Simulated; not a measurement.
# InFOH, a composed functional: a self-consistent calculation at fixed positions

Program: an electronic-structure code (development build), plane waves with its own PAW datasets. The system is an isolated atom, molecule or cluster in a periodic box.

## Input

Lengths are in Å, energies in eV and positions fractional. Keys for the starting density, mixing and convergence are left out.

```yaml
crystal:
  lattice:
    - [12.088136, 0.0, 0.0]
    - [0.0, 11.872253, 0.0]
    - [0.0, 0.0, 12.160821]
  atoms:
    - { symbol: In, position: [0.599417995, 0.49191266, 0.540600569], spin: 0.3333 }
    - { symbol: F, position: [0.557827505, 0.409909006, 0.406498902], spin: 0.3333 }
    - { symbol: O, position: [0.465510152, 0.590090994, 0.593501098], spin: 0.3333 }
    - { symbol: H, position: [0.400582005, 0.579164159, 0.546815182] }
kpoints:
  mp_grid: { grid: [1, 1, 1], shift: [0.0, 0.0, 0.0] }
magnetization:
  spin_polarized: true
scf:
  occupations: { method: fermi_dirac }
hamiltonian:
  pseudopotentials: { kind: paw }
  xc: { exchange: pbe, correlation: pbe }
basis:
  ecutwfc: 420
```

## Result

- Free energy: -6987.6965 eV per cell, -1746.9241 eV per atom (its zero depends on the PAW datasets)
- Energy extrapolated to zero smearing: -6987.6908 eV per cell
- Valence electrons: 27
- k-points at the start of the run: 1
- Spin: collinear
- Total spin moment of the cell: about 1.0 μB

Electrons near each atom are the smooth valence density's integral over a sphere (radii in Å: In 1.40, F 0.96, O 0.95, H 0.66). The spheres may overlap, only waves up to 11 Å⁻¹ are summed, and the values aren't ionic charges. The spin moments are the program's own, from other spheres that don't overlap.

| Atom | Electrons | Spin moment, μB |
|---|---|---|
| In 1 | 11.46 | 0.06 |
| F 2 | 6.66 | 0.10 |
| O 3 | 5.73 | 0.07 |
| H 4 | 1.03 | 0.00 |

Long-wave Fourier components of the smooth valence density, as its integral over the cell times exp(-iG·r), in electrons:

| h k l | d, Å | Re | Im |
|---|---|---|---|
| 0 0 1 | 12.161 | -23.5 | 2.75 |
| 1 0 0 | 12.088 | -23.2 | 7.77 |
| 0 1 0 | 11.872 | -24.0 | -0.73 |
| 1 0 1 | 8.573 | 20.7 | -9.32 |
| 1 0 -1 | 8.573 | 19.5 | -4.91 |
| 0 1 1 | 8.495 | 17.0 | -2.04 |
| 0 1 -1 | 8.495 | 24.9 | 3.33 |
| 1 1 0 | 8.470 | 23.1 | -6.88 |
| 1 -1 0 | 8.470 | 17.9 | -7.85 |
| 1 1 1 | 6.950 | -16.6 | 8.26 |
| 1 1 -1 | 6.950 | -23.5 | 4.42 |
| 1 -1 1 | 6.950 | -19.6 | 9.57 |
| 1 -1 -1 | 6.950 | -11.7 | 4.85 |
| 0 0 2 | 6.080 | 14.8 | -4.80 |

This state isn't known to be the ground state.
